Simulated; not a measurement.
# MgBr, PBE: a self-consistent calculation at fixed positions

Program: an electronic-structure code (development build), plane waves with its own PAW datasets. The cell is a known structure type with other elements put in, then strained and with its atoms displaced. It was generated, and needn't be a real material.

## Input

Lengths are in Å, energies in eV and positions fractional. Keys for the starting density, mixing and convergence are left out.

```yaml
crystal:
  lattice:
    - [0.004115, 2.953504, 2.9938]
    - [2.86788, 0.021174, 2.976742]
    - [2.805121, 2.873686, 0.083932]
  atoms:
    - { symbol: Mg, position: [0.946809, 0.022518, 0.980733] }
    - { symbol: Br, position: [0.515319, 0.530284, 0.481508] }
kpoints:
  mp_grid: { grid: [5, 5, 6], shift: [0.5, 0.5, 0.0] }
magnetization:
  spin_polarized: false
scf:
  occupations: { method: fermi_dirac }
  lower_state_search: "off"
hamiltonian:
  pseudopotentials: { kind: paw }
  xc: pbe
basis:
  ecutwfc: 420
```

## Result

- Free energy: -4707.8640 eV per cell, -2353.9320 eV per atom (its zero depends on the PAW datasets)
- Energy extrapolated to zero smearing: -4707.8470 eV per cell
- Valence electrons: 17
- k-points at the start of the run: 76
- Spin: not polarised

Electrons near each atom are the smooth valence density's integral over a sphere (radii in Å: Mg 1.40, Br 1.40). The spheres may overlap, only waves up to 11 Å⁻¹ are summed, and the values aren't ionic charges.

| Atom | Electrons |
|---|---|
| Mg 1 | 8.86 |
| Br 2 | 6.13 |

Long-wave Fourier components of the smooth valence density, as its integral over the cell times exp(-iG·r), in electrons:

| h k l | d, Å | Re | Im |
|---|---|---|---|
| 1 1 1 | 3.380 | 3.66 | 2.87 |
| 1 0 0 | 3.374 | 3.59 | 2.76 |
| 0 1 0 | 3.350 | 3.98 | -0.40 |
| 0 0 1 | 3.253 | 4.01 | 0.51 |
| 1 1 0 | 2.941 | 9.52 | 0.53 |
| 1 0 1 | 2.901 | 8.94 | 3.08 |
| 0 1 1 | 2.833 | 9.43 | -0.33 |
| 2 1 1 | 2.103 | 5.67 | 3.32 |
| 1 2 1 | 2.065 | 6.62 | 0.69 |
| 1 -1 0 | 2.049 | 6.06 | 2.76 |
| 0 1 -1 | 2.030 | 6.40 | -1.76 |
| 1 0 -1 | 2.017 | 6.43 | 1.06 |
| 1 1 2 | 2.006 | 5.99 | 2.39 |
| 2 2 1 | 1.791 | 4.39 | 2.75 |

This state isn't known to be the ground state.
